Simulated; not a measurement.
# S8Tl4Au2P2, r2SCAN: a self-consistent calculation at fixed positions

Program: an electronic-structure code (development build), plane waves with its own PAW datasets. The cell is a slab in vacuum. It was generated, and needn't be a real material.

## Input

Lengths are in Å, energies in eV and positions fractional. Keys for the starting density, mixing and convergence are left out.

```yaml
crystal:
  lattice:
    - [9.30752, 0.0, 0.0]
    - [-0.002746, -6.720841, 0.0]
    - [0.0, 0.0, 18.806993]
  atoms:
    - { symbol: S, position: [0.200809, 0.480174, 0.250711] }
    - { symbol: S, position: [0.73424, 0.973164, 0.334922] }
    - { symbol: S, position: [0.72971, 0.505253, 0.332578] }
    - { symbol: S, position: [0.201014, 0.999404, 0.251232] }
    - { symbol: Tl, position: [0.148982, 0.254521, 0.086754] }
    - { symbol: Tl, position: [0.834271, 0.746226, 0.141908] }
    - { symbol: S, position: [0.503733, 0.240409, 0.051537] }
    - { symbol: S, position: [0.461687, 0.74227, 0.186191] }
    - { symbol: Au, position: [0.964132, 0.492659, 0.291293] }
    - { symbol: Au, position: [0.967989, 0.988838, 0.292306] }
    - { symbol: P, position: [0.727092, 0.248239, 0.044691] }
    - { symbol: P, position: [0.245735, 0.739424, 0.19258] }
    - { symbol: Tl, position: [0.519442, 0.243066, 0.219625] }
    - { symbol: Tl, position: [0.456035, 0.753517, 0.015166] }
    - { symbol: S, position: [0.826119, 0.24649, 0.138268] }
    - { symbol: S, position: [0.14548, 0.742477, 0.097481] }
kpoints:
  mp_grid: { grid: [2, 3, 1], shift: [0.5, 0.0, 0.0] }
magnetization:
  spin_polarized: false
scf:
  occupations: { method: fermi_dirac }
  lower_state_search: "off"
hamiltonian:
  pseudopotentials: { kind: paw }
  xc: r2scan
basis:
  ecutwfc: 500
```

## Result

- Free energy: -80927.7176 eV per cell, -5057.9823 eV per atom (its zero depends on the PAW datasets)
- Energy extrapolated to zero smearing: -80927.6232 eV per cell
- Valence electrons: 148
- k-points at the start of the run: 3
- Spin: not polarised

Electrons near each atom are the smooth valence density's integral over a sphere (radii in Å: S 1.32, Tl 1.40, Au 1.40, P 1.39). The spheres may overlap, only waves up to 11 Å⁻¹ are summed, and the values aren't ionic charges.

| Atom | Electrons |
|---|---|
| S 1 | 5.46 |
| S 2 | 5.03 |
| S 3 | 5.04 |
| S 4 | 5.47 |
| Tl 5 | 11.11 |
| Tl 6 | 11.12 |
| S 7 | 5.33 |
| S 8 | 5.42 |
| Au 9 | 17.87 |
| Au 10 | 17.89 |
| P 11 | 4.78 |
| P 12 | 5.52 |
| Tl 13 | 11.12 |
| Tl 14 | 11.10 |
| S 15 | 5.41 |
| S 16 | 5.46 |

Long-wave Fourier components of the smooth valence density, as the integral over the cell of the density times exp(-iG·r), in electrons:

| h k l | d, Å | Re | Im |
|---|---|---|---|
| 0 0 1 | 18.807 | 40.8 | -109 |
| 0 0 2 | 9.403 | -42.1 | -24.5 |
| 1 0 0 | 9.307 | 21.4 | 6.37 |
| 1 0 1 | 8.342 | -8.11 | -38.6 |
| 1 0 -1 | 8.342 | -23.2 | 18.3 |
| 0 1 0 | 6.721 | -0.19 | 0.69 |
| 1 0 2 | 6.615 | -41.8 | 5.42 |
| 1 0 -2 | 6.615 | -18.5 | -19.0 |
| 0 1 1 | 6.329 | -1.73 | 1.58 |
| 0 1 -1 | 6.329 | 1.30 | 0.82 |
| 0 0 3 | 6.269 | 19.7 | 13.1 |
| 0 1 2 | 5.468 | -0.80 | 2.87 |
| 0 1 -2 | 5.468 | 1.71 | 1.41 |
| 1 -1 0 | 5.450 | -2.47 | -0.88 |

This state isn't known to be the ground state.
